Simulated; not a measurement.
# Li4Mg2Se7S, r2SCAN: a self-consistent calculation at fixed positions

Program: an electronic-structure code (development build), plane waves with its own PAW datasets. The cell is a crystal's, with a point defect. It was generated, and needn't be a real material.

## Input

Lengths are in Å, energies in eV and positions fractional. Keys for the starting density, mixing and convergence are left out.

```yaml
crystal:
  lattice:
    - [-0.029598, 5.776234, 5.550647]
    - [5.510226, 0.063609, 5.45744]
    - [5.459747, 5.632548, 0.114089]
  atoms:
    - { symbol: Li, position: [0.623389, 0.626682, 0.624389] }
    - { symbol: Li, position: [0.132432, 0.621063, 0.62128] }
    - { symbol: Li, position: [0.622312, 0.630291, 0.126408] }
    - { symbol: Li, position: [0.637595, 0.122024, 0.623943] }
    - { symbol: Mg, position: [0.001542, 0.001553, 0.995473] }
    - { symbol: Mg, position: [0.251712, 0.24433, 0.251503] }
    - { symbol: Se, position: [0.380717, 0.376266, 0.370825] }
    - { symbol: Se, position: [0.378254, 0.873979, 0.874156] }
    - { symbol: Se, position: [0.374837, 0.373596, 0.870758] }
    - { symbol: Se, position: [0.871624, 0.375675, 0.877835] }
    - { symbol: S, position: [0.861901, 0.383168, 0.37704] }
    - { symbol: Se, position: [0.87907, 0.86975, 0.866284] }
    - { symbol: Se, position: [0.381337, 0.864754, 0.380399] }
    - { symbol: Se, position: [0.875722, 0.870607, 0.381638] }
kpoints:
  mp_grid: { grid: [3, 3, 3], shift: [0.0, 0.5, 0.5] }
magnetization:
  spin_polarized: false
scf:
  occupations: { method: fermi_dirac }
  lower_state_search: "off"
hamiltonian:
  pseudopotentials: { kind: paw }
  xc: r2scan
basis:
  ecutwfc: 500
```

## Result

- Free energy: -43931.8229 eV per cell, -3137.9873 eV per atom (its zero depends on the PAW datasets)
- Energy extrapolated to zero smearing: -43931.5436 eV per cell
- Valence electrons: 150
- k-points at the start of the run: 14
- Spin: not polarised

Electrons near each atom are the smooth valence density's integral over a sphere (radii in Å: Li 1.40, Mg 1.40, Se 1.40, S 1.32). The spheres may overlap, only waves up to 11 Å⁻¹ are summed, and the values aren't ionic charges.

| Atom | Electrons |
|---|---|
| Li 1 | 2.57 |
| Li 2 | 2.58 |
| Li 3 | 2.59 |
| Li 4 | 2.56 |
| Mg 5 | 9.30 |
| Mg 6 | 9.22 |
| Se 7 | 14.82 |
| Se 8 | 14.81 |
| Se 9 | 14.84 |
| Se 10 | 14.83 |
| S 11 | 5.05 |
| Se 12 | 14.83 |
| Se 13 | 14.86 |
| Se 14 | 14.84 |

Long-wave Fourier components of the smooth valence density, as its integral over the cell times exp(-iG·r), in electrons:

| h k l | d, Å | Re | Im |
|---|---|---|---|
| 1 0 0 | 6.494 | -2.59 | -11.0 |
| 1 1 1 | 6.450 | 10.4 | -2.57 |
| 0 1 0 | 6.352 | 10.9 | 2.85 |
| 0 0 1 | 6.276 | 10.6 | 2.75 |
| 1 0 1 | 5.669 | 0.48 | 9.68 |
| 0 1 1 | 5.499 | -0.78 | -9.48 |
| 1 1 0 | 5.444 | 0.75 | 8.92 |
| 2 1 1 | 4.002 | 24.7 | -0.20 |
| 1 -1 0 | 3.976 | 24.7 | -0.63 |
| 1 1 2 | 3.919 | 6.99 | -2.07 |
| 1 2 1 | 3.877 | 6.91 | -0.56 |
| 1 0 -1 | 3.861 | 24.4 | -1.94 |
| 0 1 -1 | 3.856 | 6.85 | -2.83 |
| 2 0 1 | 3.445 | 3.05 | 14.5 |

This state isn't known to be the ground state.
